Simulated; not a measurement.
# O6Ba2YRu, r2SCAN: a self-consistent calculation at fixed positions

Program: an electronic-structure code (development build), plane waves with its own PAW datasets. The cell is strained, with displaced atoms. It was generated, and needn't be a real material.

## Input

Lengths are in Å, energies in eV and positions fractional. Keys for the starting density, mixing and convergence are left out.

```yaml
crystal:
  lattice:
    - [0.031822, 4.065926, 4.014006]
    - [4.016057, 0.01041, 4.035418]
    - [4.026107, 4.097388, 0.00036]
  atoms:
    - { symbol: O, position: [0.733593, 0.269197, 0.261066] }
    - { symbol: O, position: [0.272727, 0.728777, 0.261669] }
    - { symbol: O, position: [0.273372, 0.724957, 0.742931] }
    - { symbol: O, position: [0.723396, 0.284205, 0.726317] }
    - { symbol: O, position: [0.273314, 0.242004, 0.746862] }
    - { symbol: O, position: [0.742182, 0.731825, 0.275936] }
    - { symbol: Ba, position: [0.247082, 0.247387, 0.25299] }
    - { symbol: Ba, position: [0.749951, 0.752723, 0.750144] }
    - { symbol: "Y", position: [0.005697, 0.990666, 0.009054] }
    - { symbol: Ru, position: [0.49962, 0.499444, 0.493281] }
kpoints:
  mp_grid: { grid: [4, 4, 4], shift: [0.5, 0.5, 0.0] }
magnetization:
  spin_polarized: false
scf:
  occupations: { method: fermi_dirac }
  lower_state_search: "off"
hamiltonian:
  pseudopotentials: { kind: paw }
  xc: r2scan
basis:
  ecutwfc: 500
```

## Result

- Free energy: -25100.9147 eV per cell, -2510.0915 eV per atom (its zero depends on the PAW datasets)
- Energy extrapolated to zero smearing: -25100.8003 eV per cell
- Valence electrons: 83
- k-points at the start of the run: 32
- Spin: not polarised

Electrons near each atom are the smooth valence density's integral over a sphere (radii in Å: O 0.95, Ba 1.40, Y 1.40, Ru 1.40). The spheres may overlap, only waves up to 11 Å⁻¹ are summed, and the values aren't ionic charges.

| Atom | Electrons |
|---|---|
| O 1 | 5.82 |
| O 2 | 5.82 |
| O 3 | 5.79 |
| O 4 | 5.78 |
| O 5 | 5.79 |
| O 6 | 5.80 |
| Ba 7 | 7.42 |
| Ba 8 | 7.43 |
| Y 9 | 9.53 |
| Ru 10 | 16.54 |

Long-wave Fourier components of the smooth valence density, as its integral over the cell times exp(-iG·r), in electrons:

| h k l | d, Å | Re | Im |
|---|---|---|---|
| 1 1 1 | 4.676 | -7.10 | -0.82 |
| 0 0 1 | 4.675 | -7.65 | -0.89 |
| 0 1 0 | 4.660 | -8.26 | 0.43 |
| 1 0 0 | 4.627 | -8.69 | -0.26 |
| 1 0 1 | 4.076 | 18.8 | -2.26 |
| 1 1 0 | 4.024 | 18.5 | -0.55 |
| 0 1 1 | 4.005 | 18.6 | 0.67 |
| 1 1 2 | 2.872 | 11.7 | -0.84 |
| 0 1 -1 | 2.871 | 12.0 | -0.11 |
| 2 1 1 | 2.856 | 11.8 | 0.40 |
| 1 2 1 | 2.847 | 11.5 | -0.10 |
| 1 -1 0 | 2.842 | 12.0 | -1.67 |
| 1 0 -1 | 2.831 | 11.5 | -0.48 |
| 1 0 2 | 2.461 | -1.24 | -0.93 |

This state isn't known to be the ground state.
